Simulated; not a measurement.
# Pb2Ti2O6, r2SCAN +U: a self-consistent calculation at fixed positions

Program: an electronic-structure code (development build), plane waves with its own PAW datasets. The cell matches entry 2107527 of the Crystallography Open Database, at 1.022 times its volume per atom.

## Input

Lengths are in Å, energies in eV and positions fractional. Keys for the starting density, mixing and convergence are left out.

```yaml
crystal:
  lattice:
    - [3.97546203, 3.97546203, 0.0]
    - [0.0, 3.97546203, 4.05492293]
    - [3.97546203, 0.0, 4.05492293]
  atoms:
    - { symbol: Pb, position: [0.0, 0.0, 0.0] }
    - { symbol: Pb, position: [0.5, 0.5, 0.5] }
    - { symbol: Ti, position: [0.2385, 0.2615, 0.2615] }
    - { symbol: Ti, position: [0.7385, 0.7615, 0.7615] }
    - { symbol: O, position: [0.467, 0.033, 0.033] }
    - { symbol: O, position: [0.967, 0.533, 0.533] }
    - { symbol: O, position: [0.4665, 0.5335, 0.0335] }
    - { symbol: O, position: [0.9665, 0.0335, 0.5335] }
    - { symbol: O, position: [0.4665, 0.0335, 0.5335] }
    - { symbol: O, position: [0.9665, 0.5335, 0.0335] }
kpoints:
  mp_grid: { grid: [4, 4, 4], shift: [0.0, 0.5, 0.5] }
magnetization:
  spin_polarized: true
scf:
  occupations: { method: gaussian, width: 0.128 }
hamiltonian:
  pseudopotentials: { kind: paw }
  xc: r2scan
  hubbard:
    projectors: all-electron-ortho-atomic
    sites: [{ species: Ti, l: d, u_eff: 4.15 }]
basis:
  ecutwfc: 500
```

## Result

- Free energy: -32264.7154 eV per cell, -3226.4715 eV per atom (its zero depends on the PAW datasets)
- Energy extrapolated to zero smearing: -32264.7154 eV per cell
- Valence electrons: 88
- k-points at the start of the run: 11
- Spin: collinear, with every site's spin moment under 0.01 μB

Electrons near each atom are the smooth valence density's integral over a sphere (radii in Å: Pb 1.40, Ti 1.40, O 0.95). The spheres may overlap, only waves up to 11 Å⁻¹ are summed, and the values aren't ionic charges.

| Atom | Electrons |
|---|---|
| Pb 1 | 11.77 |
| Pb 2 | 11.77 |
| Ti 3 | 11.61 |
| Ti 4 | 11.61 |
| O 5 | 5.73 |
| O 6 | 5.73 |
| O 7 | 5.74 |
| O 8 | 5.74 |
| O 9 | 5.74 |
| O 10 | 5.74 |

Long-wave Fourier components of the smooth valence density, as its integral over the cell times exp(-iG·r), in electrons:

| h k l | d, Å | Re | Im |
|---|---|---|---|
| 0 1 1 | 4.055 | -7.47 | 6.68 |
| 1 0 1 | 3.975 | -8.54 | 0.00 |
| 1 1 0 | 3.975 | -8.54 | 0.00 |
| 1 0 -1 | 2.839 | 19.4 | -1.59 |
| 1 1 2 | 2.839 | 19.4 | 1.59 |
| 1 2 1 | 2.839 | 19.4 | 1.59 |
| 1 -1 0 | 2.839 | 19.4 | -1.59 |
| 0 1 -1 | 2.811 | 18.6 | 0.00 |
| 2 1 1 | 2.811 | 18.6 | 0.00 |
| 0 0 2 | 2.310 | 19.8 | -7.40 |
| 0 2 0 | 2.310 | 19.8 | -7.40 |
| 2 0 0 | 2.310 | 19.8 | 7.40 |
| 2 2 2 | 2.310 | 19.8 | -7.40 |
| 0 2 2 | 2.027 | 30.5 | -16.7 |

This state isn't known to be the ground state.
